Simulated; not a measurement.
# Fe6Pd4Ge6, r2SCAN: a self-consistent calculation at fixed positions

Program: an electronic-structure code (development build), plane waves with its own PAW datasets. The cell is a known structure type with other elements put in, at an estimated volume. It was generated, and needn't be a real material.

## Input

Lengths are in Å, energies in eV and positions fractional. Keys for the starting density, mixing and convergence are left out.

```yaml
crystal:
  lattice:
    - [4.815833, 0.0, 0.0]
    - [-1.276384, 6.424454, 0.0]
    - [-2.13014, -1.984512, 7.197957]
  atoms:
    - { symbol: Fe, position: [0.0379, 0.29782, 0.41027] }
    - { symbol: Fe, position: [0.9621, 0.70218, 0.58973] }
    - { symbol: Fe, position: [0.13449, 0.31956, 0.05623] }
    - { symbol: Fe, position: [0.86551, 0.68044, 0.94377] }
    - { symbol: Fe, position: [0.36147, 0.02378, 0.22702] }
    - { symbol: Fe, position: [0.63853, 0.97622, 0.77298] }
    - { symbol: Pd, position: [0.0633, 0.6522, 0.2757] }
    - { symbol: Pd, position: [0.9367, 0.3478, 0.7243] }
    - { symbol: Pd, position: [0.4058, 0.6734, 0.0383] }
    - { symbol: Pd, position: [0.5942, 0.3266, 0.9617] }
    - { symbol: Ge, position: [0.2808, 0.0509, 0.5372] }
    - { symbol: Ge, position: [0.7192, 0.9491, 0.4628] }
    - { symbol: Ge, position: [0.5428, 0.4147, 0.3476] }
    - { symbol: Ge, position: [0.4572, 0.5853, 0.6524] }
    - { symbol: Ge, position: [0.8222, 0.0191, 0.1174] }
    - { symbol: Ge, position: [0.1778, 0.9809, 0.8826] }
kpoints:
  mp_grid: { grid: [4, 3, 3], shift: [0.0, 0.0, 0.5] }
magnetization:
  spin_polarized: false
scf:
  occupations: { method: cold, width: 0.0538 }
  lower_state_search: "off"
hamiltonian:
  pseudopotentials: { kind: paw }
  xc: r2scan
basis:
  ecutwfc: 500
```

## Result

- Free energy: -80669.7581 eV per cell, -5041.8599 eV per atom (its zero depends on the PAW datasets)
- Energy extrapolated to zero smearing: -80669.7561 eV per cell
- Valence electrons: 252
- k-points at the start of the run: 19
- Spin: not polarised

Electrons near each atom are the smooth valence density's integral over a sphere (radii in Å: Fe 1.40, Pd 1.40, Ge 1.40). The spheres may overlap, only waves up to 11 Å⁻¹ are summed, and the values aren't ionic charges.

| Atom | Electrons |
|---|---|
| Fe 1 | 15.94 |
| Fe 2 | 15.94 |
| Fe 3 | 16.06 |
| Fe 4 | 16.06 |
| Fe 5 | 16.05 |
| Fe 6 | 16.05 |
| Pd 7 | 17.38 |
| Pd 8 | 17.38 |
| Pd 9 | 17.56 |
| Pd 10 | 17.56 |
| Ge 11 | 13.25 |
| Ge 12 | 13.25 |
| Ge 13 | 13.13 |
| Ge 14 | 13.13 |
| Ge 15 | 13.34 |
| Ge 16 | 13.34 |

Long-wave Fourier components of the smooth valence density, as its integral over the cell times exp(-iG·r), in electrons:

| h k l | d, Å | Re | Im |
|---|---|---|---|
| 0 0 1 | 7.198 | 13.1 | 0.00 |
| 0 1 0 | 6.193 | 1.63 | 0.00 |
| 0 1 -1 | 5.468 | 2.60 | 0.00 |
| 1 0 -1 | 4.509 | 10.7 | 0.00 |
| 1 0 0 | 4.467 | 13.1 | 0.00 |
| 1 -1 0 | 4.185 | -6.49 | 0.00 |
| 0 1 1 | 4.178 | -9.86 | 0.00 |
| 1 -1 -1 | 3.832 | 5.37 | 0.00 |
| 0 0 2 | 3.599 | 17.9 | 0.00 |
| 0 1 -2 | 3.548 | -19.8 | 0.00 |
| 1 1 -1 | 3.483 | 3.11 | 0.00 |
| 1 -1 1 | 3.436 | 2.11 | 0.00 |
| 1 0 -2 | 3.393 | 12.1 | 0.00 |
| 1 0 1 | 3.340 | -28.6 | 0.00 |

This state isn't known to be the ground state.
